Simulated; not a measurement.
# Fe2Cl2O2, PBEsol with spin-orbit coupling: a self-consistent calculation at fixed positions

Program: an electronic-structure code (development build), plane waves with its own PAW datasets. The cell matches entry 1010645 of the Crystallography Open Database, at 1.001 times its volume per atom.

## Input

Lengths are in Å, energies in eV and positions fractional. Keys for the starting density, mixing and convergence are left out.

```yaml
crystal:
  lattice:
    - [3.7516683, 0.0, 0.0]
    - [0.0, 7.65340334, 0.0]
    - [0.0, 0.0, 3.30146811]
  atoms:
    - { symbol: Fe, position: [0.0, 0.097, 0.5], spin: 4, spin_axis: [0.0, 0.0, 1.0] }
    - { symbol: Fe, position: [0.5, 0.903, 0.0], spin: -4, spin_axis: [0.0, 0.0, 1.0] }
    - { symbol: Cl, position: [0.0, 0.305, 0.0] }
    - { symbol: Cl, position: [0.5, 0.695, 0.5] }
    - { symbol: O, position: [0.0, 0.917, 0.0] }
    - { symbol: O, position: [0.5, 0.083, 0.5] }
kpoints:
  mp_grid: { grid: [5, 3, 5], shift: [0.0, 0.0, 0.5] }
magnetization:
  noncollinear: true
  spin_orbit: true
scf:
  occupations: { method: fermi_dirac }
hamiltonian:
  pseudopotentials: { kind: paw_fr }
  xc: pbesol
basis:
  ecutwfc: 420
```

## Result

- Free energy: -12141.7752 eV per cell, -2023.6292 eV per atom (its zero depends on the PAW datasets)
- Energy extrapolated to zero smearing: -12141.6978 eV per cell
- Valence electrons: 58
- k-points at the start of the run: 30
- Spin: spinor wavefunctions
- Total spin moment of the cell: about (0.0, 0.0, 0.0) μB

Electrons near each atom are the smooth valence density's integral over a sphere (radii in Å: Fe 1.40, Cl 1.28, O 0.95). The spheres may overlap, only waves up to 11 Å⁻¹ are summed, and the values aren't ionic charges. The spin moments are the program's own, under a smooth weight round each atom that overlaps its neighbours', so an atom can show some of a neighbour's spin and they needn't add up to the total.

| Atom | Electrons | Spin moment (x, y, z), μB |
|---|---|---|
| Fe 1 | 16.14 | 0.00, 0.00, 3.10 |
| Fe 2 | 16.14 | 0.00, 0.00, -3.10 |
| Cl 3 | 6.24 | 0.00, 0.00, 0.24 |
| Cl 4 | 6.24 | 0.00, 0.00, -0.24 |
| O 5 | 5.68 | 0.00, 0.00, -0.30 |
| O 6 | 5.68 | 0.00, 0.00, 0.30 |

Long-wave Fourier components of the smooth valence density, as its integral over the cell times exp(-iG·r), in electrons:

| h k l | d, Å | Re | Im |
|---|---|---|---|
| 0 1 0 | 7.653 | 30.1 | 0.00 |
| 0 2 0 | 3.827 | 6.55 | 0.00 |
| 1 1 0 | 3.369 | 0.00 | -16.5 |
| 1 -1 0 | 3.369 | 0.00 | 16.5 |
| 0 1 1 | 3.031 | 0.00 | 10.7 |
| 0 1 -1 | 3.031 | 0.00 | 10.7 |
| 1 2 0 | 2.679 | 0.00 | -9.18 |
| 1 -2 0 | 2.679 | 0.00 | 9.18 |
| 0 3 0 | 2.551 | -0.68 | 0.00 |
| 0 2 1 | 2.500 | 0.00 | 28.7 |
| 0 2 -1 | 2.500 | 0.00 | 28.7 |
| 1 0 1 | 2.478 | -7.35 | 0.00 |
| 1 0 -1 | 2.478 | -7.35 | 0.00 |
| 1 1 1 | 2.358 | -11.0 | 0.00 |

This state isn't known to be the ground state.
